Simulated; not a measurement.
# ScGa2, PBE: a self-consistent calculation at fixed positions

Program: an electronic-structure code (development build), plane waves with its own PAW datasets. The cell is a known structure type with other elements put in, at an estimated volume. It was generated, and needn't be a real material.

## Input

Lengths are in Å, energies in eV and positions fractional. Keys for the starting density, mixing and convergence are left out.

```yaml
crystal:
  lattice:
    - [3.775932, 0.0, 0.0]
    - [-1.887966, 3.270058, 0.0]
    - [0.0, 0.0, 3.999683]
  atoms:
    - { symbol: Sc, position: [0.0, 0.0, 0.0] }
    - { symbol: Ga, position: [0.3333, 0.6667, 0.5] }
    - { symbol: Ga, position: [0.6666, 0.3333, 0.5] }
kpoints:
  mp_grid: { grid: [6, 6, 5], shift: [0.0, 0.0, 0.0] }
magnetization:
  spin_polarized: false
scf:
  occupations: { method: tetrahedron }
  lower_state_search: "off"
hamiltonian:
  pseudopotentials: { kind: paw }
  xc: pbe
basis:
  ecutwfc: 420
```

## Result

- Free energy: -9702.4226 eV per cell, -3234.1409 eV per atom (its zero depends on the PAW datasets)
- Valence electrons: 37
- k-points at the start of the run: 39
- Spin: not polarised

Electrons near each atom are the smooth valence density's integral over a sphere (radii in Å: Sc 1.40, Ga 1.40). The spheres may overlap, only waves up to 11 Å⁻¹ are summed, and the values aren't ionic charges.

| Atom | Electrons |
|---|---|
| Sc 1 | 9.53 |
| Ga 2 | 12.88 |
| Ga 3 | 12.88 |

Long-wave Fourier components of the smooth valence density, as the integral over the cell of the density times exp(-iG·r), in electrons:

| h k l | d, Å | Re | Im |
|---|---|---|---|
| 0 0 1 | 4.000 | -13.1 | 0.00 |
| 0 1 0 | 3.270 | -2.81 | 0.00 |
| 1 0 0 | 3.270 | -2.82 | 0.00 |
| 1 -1 0 | 3.270 | -2.82 | 0.00 |
| 0 1 1 | 2.532 | 13.6 | 0.00 |
| 0 1 -1 | 2.532 | 13.6 | 0.00 |
| 1 0 1 | 2.532 | 13.6 | 0.00 |
| 1 0 -1 | 2.532 | 13.6 | 0.00 |
| 1 -1 1 | 2.532 | 13.6 | 0.00 |
| 1 -1 -1 | 2.532 | 13.6 | 0.00 |
| 0 0 2 | 2.000 | 17.9 | 0.00 |
| 1 1 0 | 1.888 | 16.8 | 0.00 |
| 1 -2 0 | 1.888 | 16.8 | 0.00 |
| 2 -1 0 | 1.888 | 16.8 | 0.01 |

This state isn't known to be the ground state.
